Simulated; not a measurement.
# AgSb2F12, PBE: a self-consistent calculation at fixed positions

Program: an electronic-structure code (development build), plane waves with its own PAW datasets. The cell is strained, with displaced atoms. It was generated, and needn't be a real material.

## Input

Lengths are in Å, energies in eV and positions fractional. Keys for the starting density, mixing and convergence are left out.

```yaml
crystal:
  lattice:
    - [5.111817, 0.001552, 0.097619]
    - [2.237749, 5.131816, 0.012339]
    - [0.30588, 2.329499, 8.342171]
  atoms:
    - { symbol: Ag, position: [0.497969, 0.496896, 0.499899] }
    - { symbol: Sb, position: [0.722958, 0.023013, 0.227845] }
    - { symbol: Sb, position: [0.269611, 0.00727, 0.761373] }
    - { symbol: F, position: [0.357752, 0.222824, 0.228991] }
    - { symbol: F, position: [0.66514, 0.760616, 0.77358] }
    - { symbol: F, position: [0.765561, 0.2377, 0.36292] }
    - { symbol: F, position: [0.216231, 0.781536, 0.635049] }
    - { symbol: F, position: [0.681982, 0.785007, 0.128984] }
    - { symbol: F, position: [0.32984, 0.222578, 0.861018] }
    - { symbol: F, position: [0.802976, 0.228824, 0.061549] }
    - { symbol: F, position: [0.213185, 0.750841, 0.933272] }
    - { symbol: F, position: [0.695822, 0.770543, 0.426462] }
    - { symbol: F, position: [0.309088, 0.210829, 0.576341] }
    - { symbol: F, position: [0.130483, 0.788998, 0.284461] }
    - { symbol: F, position: [0.880251, 0.20973, 0.712318] }
kpoints:
  mp_grid: { grid: [4, 4, 2], shift: [0.5, 0.0, 0.0] }
magnetization:
  spin_polarized: false
scf:
  occupations: { method: fermi_dirac }
  lower_state_search: "off"
hamiltonian:
  pseudopotentials: { kind: paw }
  xc: pbe
basis:
  ecutwfc: 420
```

## Result

- Free energy: -30254.7093 eV per cell, -2016.9806 eV per atom (its zero depends on the PAW datasets)
- Energy extrapolated to zero smearing: -30254.6283 eV per cell
- Valence electrons: 133
- k-points at the start of the run: 16
- Spin: not polarised

Electrons near each atom are the smooth valence density's integral over a sphere (radii in Å: Ag 1.40, Sb 1.40, F 0.96). The spheres may overlap, only waves up to 11 Å⁻¹ are summed, and the values aren't ionic charges.

| Atom | Electrons |
|---|---|
| Ag 1 | 17.81 |
| Sb 2 | 14.92 |
| Sb 3 | 14.88 |
| F 4 | 6.82 |
| F 5 | 6.70 |
| F 6 | 6.73 |
| F 7 | 6.71 |
| F 8 | 6.75 |
| F 9 | 6.79 |
| F 10 | 6.82 |
| F 11 | 6.71 |
| F 12 | 6.74 |
| F 13 | 6.86 |
| F 14 | 6.70 |
| F 15 | 6.77 |

Long-wave Fourier components of the smooth valence density, as the integral over the cell of the density times exp(-iG·r), in electrons:

| h k l | d, Å | Re | Im |
|---|---|---|---|
| 0 0 1 | 8.348 | -15.3 | 0.60 |
| 0 1 0 | 4.950 | 19.2 | -2.18 |
| 0 1 1 | 4.856 | 15.6 | 0.38 |
| 1 0 0 | 4.678 | -21.6 | 0.18 |
| 1 1 0 | 4.389 | 13.1 | 0.86 |
| 1 1 1 | 4.207 | 15.2 | -0.54 |
| 1 0 -1 | 4.186 | -15.9 | -0.06 |
| 0 0 2 | 4.174 | -16.2 | -1.35 |
| 1 0 1 | 3.984 | 42.3 | 2.42 |
| 0 1 -1 | 3.837 | 16.2 | 0.34 |
| 0 1 2 | 3.709 | -39.5 | -1.35 |
| 1 1 -1 | 3.626 | -38.6 | 3.14 |
| 1 1 2 | 3.338 | 16.6 | 0.27 |
| 1 0 -2 | 3.208 | -14.2 | 1.91 |

This state isn't known to be the ground state.
